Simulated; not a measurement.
# CrCe3O, PBE +U: a self-consistent calculation at fixed positions

Program: an electronic-structure code (development build), plane waves with its own PAW datasets. The cell is a known structure type with other elements put in, at an estimated volume. It was generated, and needn't be a real material.

## Input

Lengths are in Å, energies in eV and positions fractional. Keys for the starting density, mixing and convergence are left out.

```yaml
crystal:
  lattice:
    - [4.983728, 0.0, 0.0]
    - [0.0, 4.983728, 0.0]
    - [0.0, 0.0, 4.983728]
  atoms:
    - { symbol: Cr, position: [0.5, 0.5, 0.5], spin: 3, spin_axis: [0.44721, 0.0, 0.89443] }
    - { symbol: Ce, position: [0.5, 0.0, 0.0], spin: 1, spin_axis: [0.44721, 0.0, -0.89443] }
    - { symbol: Ce, position: [0.0, 0.5, 0.0], spin: 1, spin_axis: [0.44721, 0.0, 0.89443] }
    - { symbol: Ce, position: [0.0, 0.0, 0.5], spin: 1, spin_axis: [0.44721, 0.0, -0.89443] }
    - { symbol: O, position: [0.0, 0.0, 0.0] }
kpoints:
  mp_grid: { grid: [4, 4, 4], shift: [0.0, 0.0, 0.0] }
magnetization:
  noncollinear: true
  spin_orbit: false
scf:
  occupations: { method: methfessel_paxton, width: 0.0217 }
hamiltonian:
  pseudopotentials: { kind: paw }
  xc: pbe
  hubbard:
    sites:
      - { species: Ce, l: f, u_eff: 3.98 }
      - { species: Cr, l: d, u_eff: 2.14 }
    projectors: all-electron-ortho-atomic
basis:
  ecutwfc: 420
```

## Result

- Free energy: -23671.1326 eV per cell, -4734.2265 eV per atom (its zero depends on the PAW datasets)
- Energy extrapolated to zero smearing: -23671.1325 eV per cell
- Valence electrons: 56
- k-points at the start of the run: 30
- Spin: spinor wavefunctions
- Total spin moment of the cell: about (-0.1, 0.0, 0.9) μB

Electrons near each atom are the smooth valence density's integral over a sphere (radii in Å: Cr 1.40, Ce 1.40, O 0.95). The spheres may overlap, only waves up to 11 Å⁻¹ are summed, and the values aren't ionic charges. The spin moments are the program's own, under a smooth weight round each atom that overlaps its neighbours', so an atom can show some of a neighbour's spin and they needn't add up to the total.

| Atom | Electrons | Spin moment (x, y, z), μB |
|---|---|---|
| Cr 1 | 12.88 | -0.53, 0.00, 3.62 |
| Ce 2 | 9.41 | 0.17, 0.00, -0.96 |
| Ce 3 | 9.41 | 0.13, 0.00, -0.97 |
| Ce 4 | 9.41 | 0.12, 0.00, -0.97 |
| O 5 | 5.70 | 0.01, 0.00, -0.04 |

Eigenvalues of the Hubbard occupation matrices (spin and orbital together):

- Cr 1 3d: 0.03 0.03 0.03 0.04 0.04 0.93 0.93 0.93 0.93 0.93
- Ce 2 4f: 0.00 0.00 0.00 0.01 0.01 0.01 0.01 0.01 0.01 0.01 0.01 0.01 0.02 0.99
- Ce 3 4f: 0.00 0.00 0.00 0.01 0.01 0.01 0.01 0.01 0.01 0.01 0.01 0.01 0.02 0.99
- Ce 4 4f: 0.00 0.00 0.00 0.01 0.01 0.01 0.01 0.01 0.01 0.01 0.01 0.01 0.02 0.99

Long-wave Fourier components of the smooth valence density, as its integral over the cell times exp(-iG·r), in electrons:

| h k l | d, Å | Re | Im |
|---|---|---|---|
| 0 0 1 | 4.984 | 1.60 | 0.00 |
| 0 1 0 | 4.984 | 1.61 | 0.00 |
| 1 0 0 | 4.984 | 1.61 | 0.00 |
| 0 1 1 | 3.524 | 9.36 | 0.00 |
| 0 1 -1 | 3.524 | 9.36 | 0.00 |
| 1 0 1 | 3.524 | 9.36 | 0.00 |
| 1 0 -1 | 3.524 | 9.36 | 0.00 |
| 1 1 0 | 3.524 | 9.36 | 0.00 |
| 1 -1 0 | 3.524 | 9.36 | 0.00 |
| 1 1 1 | 2.877 | -17.5 | 0.00 |
| 1 1 -1 | 2.877 | -17.5 | 0.00 |
| 1 -1 1 | 2.877 | -17.5 | 0.00 |
| 1 -1 -1 | 2.877 | -17.5 | 0.00 |
| 0 0 2 | 2.492 | 21.5 | 0.00 |

This state isn't known to be the ground state. An open f shell has many self-consistent states, and a run often ends in a higher one.
